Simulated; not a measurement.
# Sn4Ce2Li2TbGe2Co2, PBE: a self-consistent calculation at fixed positions

Program: an electronic-structure code (development build), plane waves with its own PAW datasets. The cell is a stack of two films. It was generated, and needn't be a real material.

## Input

Lengths are in Å, energies in eV and positions fractional. Keys for the starting density, mixing and convergence are left out.

```yaml
crystal:
  lattice:
    - [8.679009, -0.043581, -0.166665]
    - [1.041203, -4.063492, -0.080647]
    - [-0.16135, 0.125625, 8.401171]
  atoms:
    - { symbol: Sn, position: [0.124889, 0.801633, 0.159541] }
    - { symbol: Sn, position: [0.940464, 0.89232, 0.450637] }
    - { symbol: Ce, position: [0.845321, 0.406493, 0.147092] }
    - { symbol: Ce, position: [0.190648, 0.254469, 0.432755] }
    - { symbol: Sn, position: [0.531923, 0.132558, 0.166252] }
    - { symbol: Sn, position: [0.512718, 0.621211, 0.445128] }
    - { symbol: Li, position: [0.376454, 0.649485, 0.15131] }
    - { symbol: Li, position: [0.61561, 0.072248, 0.465301] }
    - { symbol: Tb, position: [0.654557, 0.794934, 0.803172] }
    - { symbol: Ge, position: [0.948624, 0.159097, 0.856906] }
    - { symbol: Ge, position: [0.373675, 0.380144, 0.773868] }
    - { symbol: Co, position: [0.2574, 0.997323, 0.876944] }
    - { symbol: Co, position: [0.061138, 0.541573, 0.757646] }
kpoints:
  mp_grid: { grid: [2, 5, 2], shift: [0.5, 0.5, 0.5] }
magnetization:
  spin_polarized: false
scf:
  occupations: { method: fermi_dirac }
  lower_state_search: "off"
hamiltonian:
  pseudopotentials: { kind: paw }
  xc: pbe
basis:
  ecutwfc: 420
```

## Result

- Free energy: -66437.4600 eV per cell, -5110.5738 eV per atom (its zero depends on the PAW datasets)
- Energy extrapolated to zero smearing: -66436.7388 eV per cell
- Valence electrons: 167
- k-points at the start of the run: 10
- Spin: not polarised

Electrons near each atom are the smooth valence density's integral over a sphere (radii in Å: Sn 1.40, Ce 1.40, Li 1.40, Tb 1.40, Ge 1.40, Co 1.39). The spheres may overlap, only waves up to 11 Å⁻¹ are summed, and the values aren't ionic charges.

| Atom | Electrons |
|---|---|
| Sn 1 | 12.45 |
| Sn 2 | 12.33 |
| Ce 3 | 9.41 |
| Ce 4 | 9.39 |
| Sn 5 | 12.32 |
| Sn 6 | 12.37 |
| Li 7 | 3.58 |
| Li 8 | 3.39 |
| Tb 9 | 16.79 |
| Ge 10 | 13.07 |
| Ge 11 | 12.89 |
| Co 12 | 16.41 |
| Co 13 | 16.47 |

Long-wave Fourier components of the smooth valence density, as its integral over the cell times exp(-iG·r), in electrons:

| h k l | d, Å | Re | Im |
|---|---|---|---|
| 1 0 0 | 8.394 | 9.06 | -15.2 |
| 0 0 1 | 8.394 | 13.1 | 21.8 |
| 1 0 -1 | 6.026 | -4.42 | -10.6 |
| 1 0 1 | 5.849 | 11.2 | 1.17 |
| 2 0 0 | 4.197 | 19.6 | -11.0 |
| 0 0 2 | 4.197 | -27.6 | 30.7 |
| 1 1 0 | 4.078 | -5.66 | 1.02 |
| 0 1 0 | 4.057 | 7.69 | 5.94 |
| 2 0 -1 | 3.799 | -13.4 | 8.05 |
| 1 0 -2 | 3.799 | -7.32 | 0.87 |
| 1 1 -1 | 3.733 | -6.04 | 10.2 |
| 2 0 1 | 3.710 | -15.3 | -6.24 |
| 1 0 2 | 3.710 | 5.88 | 8.61 |
| 0 1 -1 | 3.696 | 11.7 | -0.72 |

This state isn't known to be the ground state.
